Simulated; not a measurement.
# Tm2Sb2, PBE: a self-consistent calculation at fixed positions

Program: an electronic-structure code (development build), plane waves with its own PAW datasets. The cell is a known structure type with other elements put in, at an estimated volume. It was generated, and needn't be a real material.

## Input

Lengths are in Å, energies in eV and positions fractional. Keys for the starting density, mixing and convergence are left out.

```yaml
crystal:
  lattice:
    - [6.0854136, 3.0427068, 3.0427068]
    - [3.0427068, 6.0854136, 3.0427068]
    - [3.0427068, 3.0427068, 6.0854136]
  atoms:
    - { symbol: Tm, position: [0.0, 0.0, 0.0], spin: 2.0 }
    - { symbol: Tm, position: [0.5, 0.5, 0.5], spin: -2.0 }
    - { symbol: Sb, position: [0.25, 0.25, 0.25] }
    - { symbol: Sb, position: [0.75, 0.75, 0.75] }
kpoints:
  mp_grid: { grid: [5, 5, 5], shift: [0.0, 0.0, 0.0] }
magnetization:
  spin_polarized: true
scf:
  occupations: { method: fermi_dirac }
hamiltonian:
  pseudopotentials: { kind: paw }
  xc: pbe
basis:
  ecutwfc: 420
```

## Result

- Free energy: -38795.9130 eV per cell, -9698.9783 eV per atom (its zero depends on the PAW datasets)
- Energy extrapolated to zero smearing: -38795.6929 eV per cell
- Valence electrons: 76
- k-points at the start of the run: 63 (the crystal's symmetry wasn't imposed)
- Spin: collinear
- Total spin moment of the cell: about 0.0 μB

Electrons near each atom are the smooth valence density's integral over a sphere (radii in Å: Tm 1.40, Sb 1.40). The spheres may overlap, only waves up to 11 Å⁻¹ are summed, and the values aren't ionic charges. The spin moments are the program's own, from other spheres that don't overlap.

| Atom | Electrons | Spin moment, μB |
|---|---|---|
| Tm 1 | 20.80 | 1.47 |
| Tm 2 | 20.80 | -1.47 |
| Sb 3 | 13.30 | 0.00 |
| Sb 4 | 13.30 | 0.00 |

Long-wave Fourier components of the smooth valence density, as its integral over the cell times exp(-iG·r), in electrons:

| h k l | d, Å | Re | Im |
|---|---|---|---|
| 1 0 1 | 3.513 | 13.9 | 0.00 |
| 1 1 0 | 3.513 | 13.9 | 0.00 |
| 0 1 1 | 3.513 | 13.9 | 0.00 |
| 2 2 2 | 3.513 | 13.9 | 0.00 |
| 1 1 2 | 3.043 | 49.6 | 0.00 |
| 1 2 1 | 3.043 | 49.6 | 0.00 |
| 2 1 1 | 3.043 | 49.6 | 0.00 |
| 0 1 -1 | 2.151 | 37.5 | 0.00 |
| 1 0 -1 | 2.151 | 37.5 | 0.00 |
| 2 3 3 | 2.151 | 37.5 | 0.00 |
| 1 -1 0 | 2.151 | 37.5 | 0.00 |
| 3 3 2 | 2.151 | 37.5 | 0.00 |
| 3 2 3 | 2.151 | 37.5 | 0.00 |
| 0 0 2 | 1.835 | 10.9 | 0.00 |

This state isn't known to be the ground state. An open f shell has many self-consistent states, and a run often ends in a higher one.
